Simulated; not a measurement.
# HgAs2O6, HSE06: a self-consistent calculation at fixed positions

Program: an electronic-structure code (development build), plane waves with its own PAW datasets. The cell matches entry 8101392 of the Crystallography Open Database, at 0.976 times its volume per atom.

## Input

Lengths are in Å, energies in eV and positions fractional. Keys for the starting density, mixing and convergence are left out.

```yaml
crystal:
  lattice:
    - [4.811351, 0.0, 0.0]
    - [-2.405675, 4.166755, 0.0]
    - [0.0, 0.0, 4.945368]
  atoms:
    - { symbol: Hg, position: [0.0, 0.0, 0.0] }
    - { symbol: As, position: [0.3333, 0.6667, 0.5] }
    - { symbol: As, position: [0.6667, 0.3333, 0.5] }
    - { symbol: O, position: [0.38, 0.0, 0.2955] }
    - { symbol: O, position: [0.0, 0.38, 0.2955] }
    - { symbol: O, position: [0.62, 0.62, 0.2955] }
    - { symbol: O, position: [0.0, 0.62, 0.7045] }
    - { symbol: O, position: [0.62, 0.0, 0.7045] }
    - { symbol: O, position: [0.38, 0.38, 0.7045] }
kpoints:
  mp_grid: { grid: [3, 3, 2], shift: [0, 0, 0] }
magnetization:
  spin_polarized: false
scf:
  occupations: { method: fermi_dirac }
hamiltonian:
  pseudopotentials: { kind: paw }
  xc: hse06
basis:
  ecutwfc: 420
```

## Result

The hybrid ran on the mesh above. Its free energy and density were then corrected to a 4×4×4 mesh, by adding the change that a PBE run showed between the two meshes.

- Free energy: -26928.6089 eV per cell, -2992.0677 eV per atom (its zero depends on the PAW datasets)
- Valence electrons: 86
- k-points at the start of the run: 8
- Spin: not polarised

Electrons near each atom are the smooth valence density's integral over a sphere (radii in Å: Hg 1.40, As 1.40, O 0.95). The spheres may overlap, only waves up to 11 Å⁻¹ are summed, and the values aren't ionic charges.

| Atom | Electrons |
|---|---|
| Hg 1 | 18.39 |
| As 2 | 16.57 |
| As 3 | 16.57 |
| O 4 | 5.86 |
| O 5 | 5.86 |
| O 6 | 5.86 |
| O 7 | 5.86 |
| O 8 | 5.86 |
| O 9 | 5.86 |

Long-wave Fourier components of the smooth valence density, as its integral over the cell times exp(-iG·r), in electrons:

| h k l | d, Å | Re | Im |
|---|---|---|---|
| 0 0 1 | 4.945 | -17.4 | 0.00 |
| 0 1 0 | 4.167 | -0.99 | 0.00 |
| 1 0 0 | 4.167 | -0.99 | 0.00 |
| 1 -1 0 | 4.167 | -1.00 | 0.00 |
| 1 0 1 | 3.187 | 24.3 | 0.00 |
| 1 0 -1 | 3.187 | 24.3 | 0.00 |
| 0 1 1 | 3.187 | 24.3 | 0.00 |
| 0 1 -1 | 3.187 | 24.3 | 0.00 |
| 1 -1 1 | 3.187 | 24.4 | 0.00 |
| 1 -1 -1 | 3.187 | 24.4 | 0.00 |
| 0 0 2 | 2.473 | 8.23 | 0.00 |
| 1 1 0 | 2.406 | 16.3 | 0.00 |
| 2 -1 0 | 2.406 | 16.3 | 0.00 |
| 1 -2 0 | 2.406 | 16.3 | 0.00 |

This state isn't known to be the ground state.
